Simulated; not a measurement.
# S8Lu4Cd2, r2SCAN: a self-consistent calculation at fixed positions

Program: an electronic-structure code (development build), plane waves with its own PAW datasets. The cell is strained, with displaced atoms. It was generated, and needn't be a real material.

## Input

Lengths are in Å, energies in eV and positions fractional. Keys for the starting density, mixing and convergence are left out.

```yaml
crystal:
  lattice:
    - [-0.021007, 5.438814, 5.424508]
    - [5.297398, 0.052944, 5.350557]
    - [5.353861, 5.421327, -0.00352]
  atoms:
    - { symbol: S, position: [0.382576, 0.385226, 0.344649] }
    - { symbol: S, position: [0.384614, 0.925237, 0.852195] }
    - { symbol: S, position: [0.356601, 0.358211, 0.843113] }
    - { symbol: S, position: [0.83907, 0.363316, 0.911361] }
    - { symbol: S, position: [0.865259, 0.369346, 0.367286] }
    - { symbol: S, position: [0.848022, 0.910252, 0.850163] }
    - { symbol: S, position: [0.3657, 0.853635, 0.404211] }
    - { symbol: S, position: [0.857522, 0.926044, 0.372907] }
    - { symbol: Lu, position: [0.5702, 0.632323, 0.630304] }
    - { symbol: Lu, position: [0.158083, 0.619684, 0.597278] }
    - { symbol: Lu, position: [0.625349, 0.631366, 0.129139] }
    - { symbol: Lu, position: [0.617819, 0.112667, 0.592493] }
    - { symbol: Cd, position: [0.94582, 0.024764, 0.991132] }
    - { symbol: Cd, position: [0.258317, 0.276291, 0.217652] }
kpoints:
  mp_grid: { grid: [3, 3, 3], shift: [0.5, 0.5, 0.5] }
magnetization:
  spin_polarized: false
scf:
  occupations: { method: fermi_dirac }
  lower_state_search: "off"
hamiltonian:
  pseudopotentials: { kind: paw }
  xc: r2scan
basis:
  ecutwfc: 500
```

## Result

- Free energy: -82778.3437 eV per cell, -5912.7388 eV per atom (its zero depends on the PAW datasets)
- Energy extrapolated to zero smearing: -82778.3437 eV per cell
- Valence electrons: 188
- k-points at the start of the run: 14
- Spin: not polarised

Electrons near each atom are the smooth valence density's integral over a sphere (radii in Å: S 1.32, Lu 1.40, Cd 1.40). The spheres may overlap, only waves up to 11 Å⁻¹ are summed, and the values aren't ionic charges.

| Atom | Electrons |
|---|---|
| S 1 | 5.65 |
| S 2 | 5.53 |
| S 3 | 5.62 |
| S 4 | 5.68 |
| S 5 | 5.47 |
| S 6 | 5.59 |
| S 7 | 5.70 |
| S 8 | 5.66 |
| Lu 9 | 22.91 |
| Lu 10 | 23.01 |
| Lu 11 | 22.91 |
| Lu 12 | 23.43 |
| Cd 13 | 19.27 |
| Cd 14 | 18.94 |

Long-wave Fourier components of the smooth valence density, as its integral over the cell times exp(-iG·r), in electrons:

| h k l | d, Å | Re | Im |
|---|---|---|---|
| 1 0 0 | 6.251 | -26.2 | 11.7 |
| 0 0 1 | 6.224 | -16.2 | 9.40 |
| 1 1 1 | 6.218 | -17.0 | -12.7 |
| 0 1 0 | 6.137 | -12.1 | 9.64 |
| 1 0 1 | 5.403 | 13.6 | 5.64 |
| 1 1 0 | 5.388 | 8.47 | 7.82 |
| 0 1 1 | 5.336 | -2.77 | -2.21 |
| 2 1 1 | 3.841 | 30.4 | 8.22 |
| 1 0 -1 | 3.819 | 28.8 | 13.7 |
| 1 1 2 | 3.809 | 28.2 | 13.6 |
| 0 1 -1 | 3.791 | 28.7 | -13.7 |
| 1 -1 0 | 3.784 | 27.0 | 24.1 |
| 1 2 1 | 3.764 | 30.4 | -16.7 |
| 2 1 0 | 3.270 | 40.0 | 45.3 |

This state isn't known to be the ground state.
